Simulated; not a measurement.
# H, r2SCAN: a self-consistent calculation at fixed positions

Program: an electronic-structure code (development build), plane waves with its own PAW datasets. The cell is a known structure type with other elements put in, then strained and with its atoms displaced. It was generated, and needn't be a real material.

## Input

Lengths are in Å, energies in eV and positions fractional. Keys for the starting density, mixing and convergence are left out.

```yaml
crystal:
  lattice:
    - [-0.025635, 1.495458, 1.490449]
    - [1.543228, -0.024265, 1.489079]
    - [1.490073, 1.440933, 0.02889]
  atoms:
    - { symbol: H, position: [0.007519, 0.007634, 0.034409] }
kpoints:
  mp_grid: { grid: [10, 10, 10], shift: [0.5, 0.5, 0.5] }
magnetization:
  spin_polarized: false
scf:
  occupations: { method: fermi_dirac }
  lower_state_search: "off"
hamiltonian:
  pseudopotentials: { kind: paw }
  xc: r2scan
basis:
  ecutwfc: 500
```

## Result

- Free energy: -14.0987 eV per cell, -14.0987 eV per atom (its zero depends on the PAW datasets)
- Energy extrapolated to zero smearing: -14.0949 eV per cell
- Valence electrons: 1
- k-points at the start of the run: 500
- Spin: not polarised

Electrons near each atom are the smooth valence density's integral over a sphere (radii in Å: H 0.66). The spheres may overlap, only waves up to 11 Å⁻¹ are summed, and the values aren't ionic charges.

| Atom | Electrons |
|---|---|
| H 1 | 0.41 |

Long-wave Fourier components of the smooth valence density, as its integral over the cell times exp(-iG·r), in electrons:

| h k l | d, Å | Re | Im |
|---|---|---|---|
| 1 0 0 | 1.756 | 0.22 | -0.01 |
| 0 1 0 | 1.753 | 0.22 | -0.01 |
| 1 1 1 | 1.718 | 0.20 | -0.06 |
| 0 0 1 | 1.673 | 0.19 | -0.04 |
| 0 1 1 | 1.528 | 0.15 | -0.04 |
| 1 0 1 | 1.479 | 0.14 | -0.04 |
| 1 1 0 | 1.475 | 0.14 | -0.01 |
| 1 -1 0 | 1.091 | 0.07 | 0.00 |
| 1 2 1 | 1.071 | 0.06 | -0.02 |
| 2 1 1 | 1.055 | 0.06 | -0.02 |
| 1 0 -1 | 1.051 | 0.06 | 0.01 |
| 1 1 2 | 1.036 | 0.05 | -0.03 |
| 0 1 -1 | 1.033 | 0.06 | 0.01 |
| 0 2 1 | 0.932 | 0.04 | -0.01 |

This state isn't known to be the ground state.
